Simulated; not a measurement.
# MnRh, r2SCAN +U with spin-orbit coupling: a self-consistent calculation at fixed positions

Program: an electronic-structure code (development build), plane waves with its own PAW datasets. The cell is a crystal's, with a point defect. It was generated, and needn't be a real material.

## Input

Lengths are in Å, energies in eV and positions fractional. Keys for the starting density, mixing and convergence are left out.

```yaml
crystal:
  lattice:
    - [2.947184, -0.014245, -0.071342]
    - [-0.014245, 3.035334, 0.006959]
    - [-0.071342, 0.006959, 3.075075]
  atoms:
    - { symbol: Mn, position: [0.957189, 0.939955, 0.946071], spin: 4.5, spin_axis: [-0.6028, -0.57342, 0.55482] }
    - { symbol: Rh, position: [0.514757, 0.530532, 0.508864], spin: 1, spin_axis: [-0.6028, -0.57342, 0.55482] }
kpoints:
  mp_grid: { grid: [6, 6, 6], shift: [0.5, 0.5, 0.5] }
magnetization:
  noncollinear: true
  spin_orbit: true
scf:
  occupations: { method: fermi_dirac }
hamiltonian:
  pseudopotentials: { kind: paw_fr }
  xc: r2scan
  hubbard:
    projectors: all-electron-ortho-atomic
    sites: [{ species: Mn, l: d, u_eff: 5.54 }]
basis:
  ecutwfc: 500
```

## Result

- Free energy: -10309.6015 eV per cell, -5154.8008 eV per atom (its zero depends on the PAW datasets)
- Energy extrapolated to zero smearing: -10309.5699 eV per cell
- Valence electrons: 32
- k-points at the start of the run: 216
- Spin: spinor wavefunctions
- Total spin moment of the cell: about (-2.7, -2.6, 2.5) μB

Electrons near each atom are the smooth valence density's integral over a sphere (radii in Å: Mn 1.40, Rh 1.40). The spheres may overlap, only waves up to 11 Å⁻¹ are summed, and the values aren't ionic charges. The spin moments are the program's own, under a smooth weight round each atom that overlaps its neighbours', so an atom can show some of a neighbour's spin and they needn't add up to the total.

| Atom | Electrons | Spin moment (x, y, z), μB |
|---|---|---|
| Mn 1 | 14.67 | -2.45, -2.33, 2.26 |
| Rh 2 | 16.63 | -0.09, -0.09, 0.09 |

Eigenvalues of the Hubbard occupation matrices (spin and orbital together):

- Mn 1 3d: 0.06 0.07 0.08 0.09 0.10 0.97 0.98 0.98 0.99 0.99

Long-wave Fourier components of the smooth valence density, as its integral over the cell times exp(-iG·r), in electrons:

| h k l | d, Å | Re | Im |
|---|---|---|---|
| 0 0 1 | 3.072 | -1.09 | 4.12 |
| 0 1 0 | 3.035 | -1.00 | 5.95 |
| 1 0 0 | 2.945 | -0.72 | 3.72 |
| 1 0 -1 | 2.178 | 15.7 | -0.85 |
| 0 1 1 | 2.164 | 13.4 | 3.46 |
| 0 1 -1 | 2.155 | 15.4 | -0.70 |
| 1 -1 0 | 2.123 | 15.2 | -0.14 |
| 1 1 0 | 2.104 | 13.2 | 2.71 |
| 1 0 1 | 2.077 | 13.4 | 3.39 |
| 1 -1 -1 | 1.778 | 0.58 | -3.71 |
| 1 1 -1 | 1.761 | 1.03 | 3.20 |
| 1 -1 1 | 1.717 | 1.09 | 1.24 |
| 1 1 1 | 1.711 | -1.27 | 6.94 |
| 0 0 2 | 1.536 | 8.22 | 2.97 |

This state isn't known to be the ground state.
